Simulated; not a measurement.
# AuTe2Sb2Rh2Mn2, r2SCAN: a self-consistent calculation at fixed positions

Program: an electronic-structure code (development build), plane waves with its own PAW datasets. The cell is a stack of two films. It was generated, and needn't be a real material.

## Input

Lengths are in Å, energies in eV and positions fractional. Keys for the starting density, mixing and convergence are left out.

```yaml
crystal:
  lattice:
    - [4.454315, -0.005489, 0.032134]
    - [0.005619, -5.784023, -0.0621]
    - [0.068323, 0.100784, 9.277532]
  atoms:
    - { symbol: Au, position: [0.280047, 0.086966, 0.085107] }
    - { symbol: Te, position: [0.315872, 0.774122, 0.307603] }
    - { symbol: Te, position: [0.751977, 0.321235, 0.161131] }
    - { symbol: Sb, position: [0.228533, 0.175385, 0.545894] }
    - { symbol: Sb, position: [0.695963, 0.665049, 0.814048] }
    - { symbol: Rh, position: [0.717058, 0.4089, 0.536904] }
    - { symbol: Rh, position: [0.247807, 0.927478, 0.829489] }
    - { symbol: Mn, position: [0.198365, 0.666379, 0.566583] }
    - { symbol: Mn, position: [0.72095, 0.164806, 0.801328] }
kpoints:
  mp_grid: { grid: [4, 3, 2], shift: [0.5, 0.0, 0.0] }
magnetization:
  spin_polarized: false
scf:
  occupations: { method: fermi_dirac, width: 0.0355 }
  lower_state_search: "off"
hamiltonian:
  pseudopotentials: { kind: paw }
  xc: r2scan
basis:
  ecutwfc: 500
```

## Result

- Free energy: -60783.2750 eV per cell, -6753.6972 eV per atom (its zero depends on the PAW datasets)
- Energy extrapolated to zero smearing: -60783.2464 eV per cell
- Valence electrons: 145
- k-points at the start of the run: 12
- Spin: not polarised

Electrons near each atom are the smooth valence density's integral over a sphere (radii in Å: Au 1.40, Te 1.40, Sb 1.40, Rh 1.40, Mn 1.40). The spheres may overlap, only waves up to 11 Å⁻¹ are summed, and the values aren't ionic charges.

| Atom | Electrons |
|---|---|
| Au 1 | 17.92 |
| Te 2 | 14.01 |
| Te 3 | 13.99 |
| Sb 4 | 13.07 |
| Sb 5 | 13.05 |
| Rh 6 | 16.17 |
| Rh 7 | 16.28 |
| Mn 8 | 14.23 |
| Mn 9 | 14.05 |

Long-wave Fourier components of the smooth valence density, as its integral over the cell times exp(-iG·r), in electrons:

| h k l | d, Å | Re | Im |
|---|---|---|---|
| 0 0 1 | 9.275 | -6.35 | 18.3 |
| 0 1 0 | 5.783 | 10.5 | -9.19 |
| 0 1 -1 | 4.956 | 32.3 | -10.5 |
| 0 1 1 | 4.860 | 19.6 | -2.50 |
| 0 0 2 | 4.638 | -2.39 | -10.7 |
| 1 0 0 | 4.454 | -10.8 | -14.1 |
| 1 0 1 | 4.038 | -16.6 | 9.10 |
| 1 0 -1 | 3.992 | 6.71 | 5.75 |
| 0 1 -2 | 3.657 | 17.7 | -25.9 |
| 0 1 2 | 3.580 | -37.2 | -4.38 |
| 1 1 0 | 3.533 | 24.8 | -36.8 |
| 1 -1 0 | 3.525 | -27.2 | -35.2 |
| 1 -1 1 | 3.322 | 8.31 | -0.08 |
| 1 1 -1 | 3.303 | -5.34 | -6.47 |

This state isn't known to be the ground state.
